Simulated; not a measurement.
# S2CuSc, r2SCANh: a self-consistent calculation at fixed positions

Program: an electronic-structure code (development build), plane waves with its own PAW datasets. The cell matches entry 1527295 of the Crystallography Open Database, at 0.973 times its volume per atom.

## Input

Lengths are in Å, energies in eV and positions fractional. Keys for the starting density, mixing and convergence are left out.

```yaml
crystal:
  lattice:
    - [1.849636, 3.20366, 0.0]
    - [-1.849636, 3.20366, 0.0]
    - [0.0, 0.0, 6.042418]
  atoms:
    - { symbol: S, position: [0.3333, 0.3334, 0.776], spin: 0.0 }
    - { symbol: S, position: [0.6667, 0.6666, 0.2542], spin: 0.0 }
    - { symbol: Cu, position: [0.3333, 0.3334, 0.4126], spin: 1.0 }
    - { symbol: Sc, position: [0.0, 0.0, 0.0], spin: 0.0 }
kpoints:
  mp_grid: { grid: [3, 3, 2], shift: [0, 0, 0] }
magnetization:
  spin_polarized: true
scf:
  occupations: { method: fermi_dirac, width: 0.1205 }
hamiltonian:
  pseudopotentials: { kind: paw }
  xc: r2scanh
basis:
  ecutwfc: 500
```

## Result

The hybrid ran on the mesh above. Its free energy and density were then corrected to a 6×6×3 mesh, by adding the change that an r2SCAN run showed between the two meshes.

- Free energy: -10588.1837 eV per cell, -2647.0459 eV per atom (its zero depends on the PAW datasets)
- Valence electrons: 42
- k-points at the start of the run: 8
- Spin: collinear, with every site's spin moment under 0.01 μB

Electrons near each atom are the smooth valence density's integral over a sphere (radii in Å: S 1.32, Cu 1.40, Sc 1.40). The spheres may overlap, only waves up to 11 Å⁻¹ are summed, and the values aren't ionic charges.

| Atom | Electrons |
|---|---|
| S 1 | 5.57 |
| S 2 | 5.59 |
| Cu 3 | 18.82 |
| Sc 4 | 9.57 |

Long-wave Fourier components of the smooth valence density, as its integral over the cell times exp(-iG·r), in electrons:

| h k l | d, Å | Re | Im |
|---|---|---|---|
| 0 0 1 | 6.042 | -5.16 | -9.18 |
| 0 1 0 | 3.204 | -3.92 | -13.0 |
| 1 1 0 | 3.204 | -3.90 | 13.0 |
| 1 0 0 | 3.204 | -3.90 | -13.0 |
| 0 0 2 | 3.021 | 7.74 | 14.1 |
| 0 1 1 | 2.830 | 9.49 | 13.8 |
| 0 1 -1 | 2.830 | 14.1 | 6.37 |
| 1 1 1 | 2.830 | 14.1 | -6.37 |
| 1 1 -1 | 2.830 | 9.47 | -13.8 |
| 1 0 1 | 2.830 | 9.47 | 13.8 |
| 1 0 -1 | 2.830 | 14.1 | 6.37 |
| 0 1 2 | 2.198 | 12.8 | -10.6 |
| 0 1 -2 | 2.198 | -6.91 | 0.80 |
| 1 1 2 | 2.198 | -6.91 | -0.79 |

This state isn't known to be the ground state.
